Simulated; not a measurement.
# S6Ba2Co2, r2SCAN: a self-consistent calculation at fixed positions

Program: an electronic-structure code (development build), plane waves with its own PAW datasets. The cell is a known structure type with other elements put in, at an estimated volume. It was generated, and needn't be a real material.

## Input

Lengths are in Å, energies in eV and positions fractional. Keys for the starting density, mixing and convergence are left out.

```yaml
crystal:
  lattice:
    - [3.248467, 5.626508, 0.0]
    - [-3.248467, 5.626508, 0.0]
    - [0.0, 0.0, 5.602008]
  atoms:
    - { symbol: S, position: [0.83333, 0.83333, 0.25] }
    - { symbol: S, position: [0.16667, 0.66666, 0.75] }
    - { symbol: S, position: [0.33334, 0.83333, 0.25] }
    - { symbol: S, position: [0.16667, 0.16667, 0.75] }
    - { symbol: S, position: [0.83333, 0.33334, 0.25] }
    - { symbol: S, position: [0.66666, 0.16667, 0.75] }
    - { symbol: Ba, position: [0.3333, 0.3334, 0.25] }
    - { symbol: Ba, position: [0.6666, 0.6667, 0.75] }
    - { symbol: Co, position: [0.0, 0.0, 0.0] }
    - { symbol: Co, position: [0.0, 0.0, 0.5] }
kpoints:
  mp_grid: { grid: [3, 3, 3], shift: [0.0, 0.0, 0.5] }
magnetization:
  spin_polarized: false
scf:
  occupations: { method: fermi_dirac, width: 0.0179 }
  lower_state_search: "off"
hamiltonian:
  pseudopotentials: { kind: paw }
  xc: r2scan
basis:
  ecutwfc: 500
```

## Result

- Free energy: -27637.4680 eV per cell, -2763.7468 eV per atom (its zero depends on the PAW datasets)
- Energy extrapolated to zero smearing: -27637.4589 eV per cell
- Valence electrons: 90
- k-points at the start of the run: 8
- Spin: not polarised

Electrons near each atom are the smooth valence density's integral over a sphere (radii in Å: S 1.32, Ba 1.40, Co 1.39). The spheres may overlap, only waves up to 11 Å⁻¹ are summed, and the values aren't ionic charges.

| Atom | Electrons |
|---|---|
| S 1 | 5.31 |
| S 2 | 5.31 |
| S 3 | 5.31 |
| S 4 | 5.31 |
| S 5 | 5.31 |
| S 6 | 5.31 |
| Ba 7 | 7.32 |
| Ba 8 | 7.32 |
| Co 9 | 16.89 |
| Co 10 | 16.89 |

Long-wave Fourier components of the smooth valence density, as its integral over the cell times exp(-iG·r), in electrons:

| h k l | d, Å | Re | Im |
|---|---|---|---|
| 0 1 0 | 5.627 | 28.6 | 0.00 |
| 1 0 0 | 5.627 | 28.6 | 0.00 |
| 1 1 0 | 5.627 | 28.6 | 0.00 |
| 0 1 1 | 3.970 | -2.34 | 0.00 |
| 0 1 -1 | 3.970 | 2.34 | 0.00 |
| 1 0 1 | 3.970 | -2.34 | 0.00 |
| 1 0 -1 | 3.970 | 2.34 | 0.00 |
| 1 1 1 | 3.970 | 2.34 | 0.00 |
| 1 1 -1 | 3.970 | -2.34 | 0.00 |
| 1 -1 0 | 3.248 | 27.6 | 0.00 |
| 1 2 0 | 3.248 | 27.6 | 0.00 |
| 2 1 0 | 3.248 | 27.6 | 0.00 |
| 0 2 0 | 2.813 | 14.3 | 0.00 |
| 2 0 0 | 2.813 | 14.3 | 0.00 |

This state isn't known to be the ground state.
